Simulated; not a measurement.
# SrS, a composed functional: a self-consistent calculation at fixed positions

Program: an electronic-structure code (development build), plane waves with its own PAW datasets. The cell is a known structure type with other elements put in, then strained and with its atoms displaced. It was generated, and needn't be a real material.

## Input

Lengths are in Å, energies in eV and positions fractional. Keys for the starting density, mixing and convergence are left out.

```yaml
crystal:
  lattice:
    - [-0.050758, 3.004907, 3.07626]
    - [3.044124, 0.0022, 3.023302]
    - [3.045558, 2.953383, 0.000767]
  atoms:
    - { symbol: Sr, position: [0.962176, 0.024972, 0.02379] }
    - { symbol: S, position: [0.48526, 0.50454, 0.523132] }
kpoints:
  mp_grid: { grid: [5, 5, 5], shift: [0.5, 0.5, 0.5] }
magnetization:
  spin_polarized: false
scf:
  occupations: { method: fermi_dirac }
  lower_state_search: "off"
hamiltonian:
  pseudopotentials: { kind: paw }
  xc: { exchange: pbe, correlation: pbe }
basis:
  ecutwfc: 420
```

## Result

- Free energy: -4450.5905 eV per cell, -2225.2952 eV per atom (its zero depends on the PAW datasets)
- Energy extrapolated to zero smearing: -4450.5905 eV per cell
- Valence electrons: 16
- k-points at the start of the run: 63
- Spin: not polarised

Electrons near each atom are the smooth valence density's integral over a sphere (radii in Å: Sr 1.40, S 1.32). The spheres may overlap, only waves up to 11 Å⁻¹ are summed, and the values aren't ionic charges.

| Atom | Electrons |
|---|---|
| Sr 1 | 8.03 |
| S 2 | 5.36 |

Long-wave Fourier components of the smooth valence density, as the integral over the cell of the density times exp(-iG·r), in electrons:

| h k l | d, Å | Re | Im |
|---|---|---|---|
| 1 0 0 | 3.561 | 1.89 | 0.99 |
| 1 1 1 | 3.483 | 2.03 | -0.10 |
| 0 0 1 | 3.480 | 2.01 | -0.32 |
| 0 1 0 | 3.479 | 1.97 | -0.76 |
| 0 1 1 | 3.070 | 7.35 | -1.92 |
| 1 1 0 | 3.049 | 7.51 | 0.56 |
| 1 0 1 | 2.977 | 7.25 | 0.25 |
| 1 0 -1 | 2.182 | 3.71 | 1.33 |
| 1 -1 0 | 2.155 | 3.59 | 1.18 |
| 2 1 1 | 2.149 | 3.74 | 0.47 |
| 1 2 1 | 2.145 | 3.70 | -0.72 |
| 1 1 2 | 2.120 | 3.55 | -0.80 |
| 0 1 -1 | 2.112 | 3.59 | 0.10 |
| 1 -1 -1 | 1.865 | 1.20 | 0.88 |

This state isn't known to be the ground state.
